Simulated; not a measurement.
# S3, PBE: a self-consistent calculation at fixed positions

Program: an electronic-structure code (development build), plane waves with its own PAW datasets. The cell is a known structure type with other elements put in, at an estimated volume. It was generated, and needn't be a real material.

## Input

Lengths are in Å, energies in eV and positions fractional. Keys for the starting density, mixing and convergence are left out.

```yaml
crystal:
  lattice:
    - [2.063249, 3.573652, 0.0]
    - [-2.063249, 3.573652, 0.0]
    - [0.0, 0.0, 4.68165]
  atoms:
    - { symbol: S, position: [0.2254, 0.7746, 0.33333] }
    - { symbol: S, position: [0.0, 0.2254, 0.66666] }
    - { symbol: S, position: [0.7746, 0.0, 0.0] }
kpoints:
  mp_grid: { grid: [5, 5, 4], shift: [0.0, 0.0, 0.0] }
magnetization:
  spin_polarized: false
scf:
  occupations: { method: fermi_dirac }
  lower_state_search: "off"
hamiltonian:
  pseudopotentials: { kind: paw }
  xc: pbe
basis:
  ecutwfc: 420
```

## Result

- Free energy: -2705.5230 eV per cell, -901.8410 eV per atom (its zero depends on the PAW datasets)
- Energy extrapolated to zero smearing: -2705.5229 eV per cell
- Valence electrons: 18
- k-points at the start of the run: 17
- Spin: not polarised

Electrons near each atom are the smooth valence density's integral over a sphere (radii in Å: S 1.32). The spheres may overlap, only waves up to 11 Å⁻¹ are summed, and the values aren't ionic charges.

| Atom | Electrons |
|---|---|
| S 1 | 5.16 |
| S 2 | 5.16 |
| S 3 | 5.16 |

Long-wave Fourier components of the smooth valence density, as its integral over the cell times exp(-iG·r), in electrons:

| h k l | d, Å | Re | Im |
|---|---|---|---|
| 0 1 0 | 3.574 | 4.18 | 0.00 |
| 1 0 0 | 3.574 | 4.18 | 0.00 |
| 1 1 0 | 3.574 | 4.18 | 0.00 |
| 0 1 1 | 2.841 | 5.84 | 0.00 |
| 0 1 -1 | 2.841 | -1.88 | 0.00 |
| 1 0 1 | 2.841 | -2.92 | 5.05 |
| 1 0 -1 | 2.841 | 0.94 | 1.63 |
| 1 1 1 | 2.841 | 0.94 | 1.63 |
| 1 1 -1 | 2.841 | -2.92 | 5.05 |
| 1 2 0 | 2.063 | -0.64 | 1.33 |
| 1 -1 0 | 2.063 | -0.64 | 1.33 |
| 2 1 0 | 2.063 | -0.64 | -1.33 |
| 0 1 2 | 1.958 | -0.86 | 0.00 |
| 0 1 -2 | 1.958 | 1.98 | 0.00 |

This state isn't known to be the ground state.
